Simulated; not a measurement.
# CBH5, r2SCAN: a self-consistent calculation at fixed positions

Program: an electronic-structure code (development build), plane waves with its own PAW datasets. The system is an isolated atom, molecule or cluster in a periodic box.

## Input

Lengths are in Å, energies in eV and positions fractional. Keys for the starting density, mixing and convergence are left out.

```yaml
crystal:
  lattice:
    - [12.543918, 0.0, 0.0]
    - [0.0, 13.197877, 0.0]
    - [0.0, 0.0, 13.392341]
  atoms:
    - { symbol: C, position: [0.50491912, 0.461591251, 0.457625018] }
    - { symbol: B, position: [0.464707981, 0.545995366, 0.535387598] }
    - { symbol: H, position: [0.48286736, 0.480209212, 0.383977947] }
    - { symbol: H, position: [0.466499803, 0.389635667, 0.475062097] }
    - { symbol: H, position: [0.590051266, 0.453277497, 0.464197329] }
    - { symbol: H, position: [0.409948734, 0.610364333, 0.50778488] }
    - { symbol: H, position: [0.489528483, 0.541058766, 0.616022053] }
kpoints:
  mp_grid: { grid: [1, 1, 1], shift: [0.0, 0.0, 0.0] }
magnetization:
  spin_polarized: false
scf:
  occupations: { method: fermi_dirac, width: 0.0124 }
  lower_state_search: "off"
hamiltonian:
  pseudopotentials: { kind: paw }
  xc: r2scan
basis:
  ecutwfc: 500
```

## Result

- Free energy: -487.9702 eV per cell, -69.7100 eV per atom (its zero depends on the PAW datasets)
- Energy extrapolated to zero smearing: -487.9702 eV per cell
- Valence electrons: 12
- k-points at the start of the run: 1
- Spin: not polarised

Electrons near each atom are the smooth valence density's integral over a sphere (radii in Å: C 1.06, B 1.15, H 0.66). The spheres may overlap, only waves up to 11 Å⁻¹ are summed, and the values aren't ionic charges.

| Atom | Electrons |
|---|---|
| C 1 | 4.63 |
| B 2 | 3.35 |
| H 3 | 0.93 |
| H 4 | 0.86 |
| H 5 | 0.88 |
| H 6 | 0.84 |
| H 7 | 0.86 |

Long-wave Fourier components of the smooth valence density, as its integral over the cell times exp(-iG·r), in electrons:

| h k l | d, Å | Re | Im |
|---|---|---|---|
| 0 0 1 | 13.392 | -10.9 | -0.70 |
| 0 1 0 | 13.198 | -10.9 | -0.23 |
| 1 0 0 | 12.544 | -11.2 | -0.90 |
| 0 1 1 | 9.400 | 9.01 | 0.92 |
| 0 1 -1 | 9.400 | 10.7 | -0.42 |
| 1 0 1 | 9.155 | 10.4 | 1.49 |
| 1 0 -1 | 9.155 | 9.95 | 0.16 |
| 1 1 0 | 9.092 | 10.8 | 1.00 |
| 1 -1 0 | 9.092 | 9.62 | 0.38 |
| 1 1 1 | 7.522 | -9.23 | -1.53 |
| 1 1 -1 | 7.522 | -10.4 | -0.37 |
| 1 -1 1 | 7.522 | -9.71 | -1.00 |
| 1 -1 -1 | 7.522 | -7.64 | 0.39 |
| 0 0 2 | 6.696 | 8.16 | 1.32 |

This state isn't known to be the ground state.
